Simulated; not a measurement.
# SnP, r2SCAN: a self-consistent calculation at fixed positions

Program: an electronic-structure code (development build), plane waves with its own PAW datasets. The cell is strained, with displaced atoms. It was generated, and needn't be a real material.

## Input

Lengths are in Å, energies in eV and positions fractional. Keys for the starting density, mixing and convergence are left out.

```yaml
crystal:
  lattice:
    - [-0.002078, 3.849854, 0.0016]
    - [3.845778, -0.002078, 0.013287]
    - [1.911509, 1.922643, -2.987832]
  atoms:
    - { symbol: Sn, position: [0.963672, 0.964091, 0.023691] }
    - { symbol: P, position: [0.448344, 0.449189, 0.116885] }
kpoints:
  mp_grid: { grid: [6, 6, 6], shift: [0.0, 0.0, 0.0] }
magnetization:
  spin_polarized: false
scf:
  occupations: { method: fermi_dirac, width: 0.05 }
  lower_state_search: "off"
hamiltonian:
  pseudopotentials: { kind: paw }
  xc: r2scan
basis:
  ecutwfc: 500
```

## Result

- Free energy: -6797.7089 eV per cell, -3398.8545 eV per atom (its zero depends on the PAW datasets)
- Energy extrapolated to zero smearing: -6797.7062 eV per cell
- Valence electrons: 19
- k-points at the start of the run: 112
- Spin: not polarised

Electrons near each atom are the smooth valence density's integral over a sphere (radii in Å: Sn 1.40, P 1.39). The spheres may overlap, only waves up to 11 Å⁻¹ are summed, and the values aren't ionic charges.

| Atom | Electrons |
|---|---|
| Sn 1 | 12.19 |
| P 2 | 4.49 |

Long-wave Fourier components of the smooth valence density, as the integral over the cell of the density times exp(-iG·r), in electrons:

| h k l | d, Å | Re | Im |
|---|---|---|---|
| 0 1 0 | 3.246 | 6.43 | 1.27 |
| 1 0 0 | 3.240 | 6.43 | 1.28 |
| 1 0 1 | 3.237 | 6.70 | 1.51 |
| 0 1 1 | 3.226 | 6.70 | 1.49 |
| 0 0 1 | 2.995 | 9.33 | -2.41 |
| 1 -1 0 | 2.722 | 8.84 | 0.03 |
| 1 1 1 | 2.719 | 8.48 | 2.08 |
| 1 -1 1 | 2.019 | 5.47 | -0.97 |
| 1 1 0 | 2.019 | 5.00 | 2.50 |
| 1 -1 -1 | 2.010 | 5.42 | 0.99 |
| 1 1 2 | 2.008 | 5.38 | 0.62 |
| 2 0 1 | 1.925 | 4.87 | 1.48 |
| 0 2 1 | 1.923 | 4.86 | 1.46 |
| 0 1 -1 | 1.777 | 4.08 | 1.70 |

This state isn't known to be the ground state.
